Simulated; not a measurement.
# Sn2F6, PBE: a self-consistent calculation at fixed positions

Program: an electronic-structure code (development build), plane waves with its own PAW datasets. The cell is a known structure type with other elements put in, then strained and with its atoms displaced. It was generated, and needn't be a real material.

## Input

Lengths are in Å, energies in eV and positions fractional. Keys for the starting density, mixing and convergence are left out.

```yaml
crystal:
  lattice:
    - [2.488829, 3.749546, -7.8e-05]
    - [2.486186, -3.747792, 0.001816]
    - [-0.002549, 0.001843, -7.297222]
  atoms:
    - { symbol: Sn, position: [0.188288, 0.762914, 0.740778] }
    - { symbol: Sn, position: [0.761835, 0.250633, 0.232647] }
    - { symbol: F, position: [0.597192, 0.717942, 0.758233] }
    - { symbol: F, position: [0.697739, 0.612448, 0.241124] }
    - { symbol: F, position: [0.015479, 0.434684, 0.936072] }
    - { symbol: F, position: [0.023203, 0.457427, 0.574319] }
    - { symbol: F, position: [0.457369, 0.045159, 0.062654] }
    - { symbol: F, position: [0.46855, 0.058905, 0.427214] }
kpoints:
  mp_grid: { grid: [4, 4, 3], shift: [0.0, 0.0, 0.5] }
magnetization:
  spin_polarized: false
scf:
  occupations: { method: fermi_dirac }
  lower_state_search: "off"
hamiltonian:
  pseudopotentials: { kind: paw }
  xc: pbe
basis:
  ecutwfc: 420
```

## Result

- Free energy: -16896.7388 eV per cell, -2112.0924 eV per atom (its zero depends on the PAW datasets)
- Energy extrapolated to zero smearing: -16896.6800 eV per cell
- Valence electrons: 70
- k-points at the start of the run: 26
- Spin: not polarised

Electrons near each atom are the smooth valence density's integral over a sphere (radii in Å: Sn 1.40, F 0.96). The spheres may overlap, only waves up to 11 Å⁻¹ are summed, and the values aren't ionic charges.

| Atom | Electrons |
|---|---|
| Sn 1 | 12.84 |
| Sn 2 | 13.20 |
| F 3 | 6.71 |
| F 4 | 6.82 |
| F 5 | 6.71 |
| F 6 | 6.81 |
| F 7 | 6.78 |
| F 8 | 6.73 |

Long-wave Fourier components of the smooth valence density, as its integral over the cell times exp(-iG·r), in electrons:

| h k l | d, Å | Re | Im |
|---|---|---|---|
| 0 0 1 | 7.297 | 1.73 | 0.21 |
| 1 0 0 | 4.147 | -2.40 | 5.77 |
| 0 1 0 | 4.144 | -5.08 | 1.97 |
| 1 -1 0 | 3.749 | -29.1 | -3.55 |
| 0 0 2 | 3.649 | -14.4 | -3.08 |
| 1 0 -1 | 3.606 | -19.6 | -7.74 |
| 0 1 -1 | 3.605 | 20.1 | 3.81 |
| 1 0 1 | 3.605 | 18.9 | 11.3 |
| 0 1 1 | 3.602 | -20.0 | -6.58 |
| 1 -1 1 | 3.335 | -7.08 | 0.67 |
| 1 -1 -1 | 3.334 | 6.87 | 1.02 |
| 1 0 -2 | 2.740 | 1.81 | -9.02 |
| 0 1 -2 | 2.740 | 4.49 | -14.1 |
| 1 0 2 | 2.739 | 3.09 | -12.3 |

This state isn't known to be the ground state.
